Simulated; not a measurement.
# O6USb2, PBE +U: a self-consistent calculation at fixed positions

Program: an electronic-structure code (development build), plane waves with its own PAW datasets. The cell matches entry 1535300 of the Crystallography Open Database, at 1.000 times its volume per atom. It carries a charge of +1 e.

## Input

Lengths are in Å, energies in eV and positions fractional. Keys for the starting density, mixing and convergence are left out.

```yaml
crystal:
  lattice:
    - [6.745, 2.0017, 0.0]
    - [6.745, -2.0017, 0.0]
    - [1.2583, 0.0, -4.98556]
  atoms:
    - { symbol: O, position: [0.4171, 0.4171, 0.8339] }
    - { symbol: O, position: [0.5829, 0.5829, 0.1661] }
    - { symbol: O, position: [0.6963, 0.6963, 0.5987] }
    - { symbol: O, position: [0.3037, 0.3037, 0.4013] }
    - { symbol: U, position: [0.5, 0.5, 0.5] }
    - { symbol: O, position: [0.9309, 0.9309, 0.3798] }
    - { symbol: O, position: [0.0691, 0.0691, 0.6202] }
    - { symbol: Sb, position: [0.80844, 0.80844, 0.24275] }
    - { symbol: Sb, position: [0.19156, 0.19156, 0.75725] }
kpoints:
  mp_grid: { grid: [5, 5, 4], shift: [0.5, 0.5, 0.0] }
magnetization:
  spin_polarized: true
scf:
  occupations: { method: fermi_dirac }
hamiltonian:
  pseudopotentials: { kind: paw }
  xc: pbe
  hubbard:
    projectors: all-electron-ortho-atomic
    sites: [{ species: U, l: f, u_eff: 2.53 }]
    double_counting: amf
total_charge: 1
basis:
  ecutwfc: 420
```

## Result

- Free energy: -30476.9606 eV per cell, -3386.3290 eV per atom (its zero depends on the PAW datasets)
- Energy extrapolated to zero smearing: -30476.9010 eV per cell
- Valence electrons: 79
- k-points at the start of the run: 33
- Spin: collinear, with every site's spin moment under 0.01 μB

Electrons near each atom are the smooth valence density's integral over a sphere (radii in Å: O 0.95, U 1.40, Sb 1.40). The spheres may overlap, only waves up to 11 Å⁻¹ are summed, and the values aren't ionic charges.

| Atom | Electrons |
|---|---|
| O 1 | 5.78 |
| O 2 | 5.78 |
| O 3 | 5.70 |
| O 4 | 5.70 |
| U 5 | 11.83 |
| O 6 | 5.70 |
| O 7 | 5.70 |
| Sb 8 | 13.17 |
| Sb 9 | 13.17 |

Eigenvalues of the Hubbard occupation matrices (spin up; spin down):

- U 5 5f: 0.02 0.04 0.05 0.13 0.26 0.26 0.58; 0.02 0.04 0.05 0.13 0.26 0.26 0.58

Long-wave Fourier components of the smooth valence density, as the integral over the cell of the density times exp(-iG·r), in electrons:

| h k l | d, Å | Re | Im |
|---|---|---|---|
| 1 1 0 | 6.540 | -3.81 | 0.00 |
| 0 0 1 | 4.986 | -19.6 | 0.00 |
| 1 1 1 | 4.536 | 11.3 | 0.00 |
| 0 1 0 | 3.828 | -2.92 | 0.00 |
| 1 0 0 | 3.828 | -2.92 | 0.00 |
| 1 1 -1 | 3.566 | -18.0 | 0.00 |
| 2 2 0 | 3.270 | 4.09 | 0.00 |
| 0 1 1 | 3.147 | 17.0 | 0.00 |
| 1 0 1 | 3.147 | 17.0 | 0.00 |
| 2 2 1 | 3.105 | -31.9 | 0.00 |
| 1 2 0 | 2.949 | -10.9 | 0.00 |
| 2 1 0 | 2.949 | -10.9 | 0.00 |
| 0 1 -1 | 2.936 | -19.3 | 0.00 |
| 1 0 -1 | 2.936 | -19.3 | 0.00 |

This state isn't known to be the ground state. An open f shell has many self-consistent states, and a run often ends in a higher one.
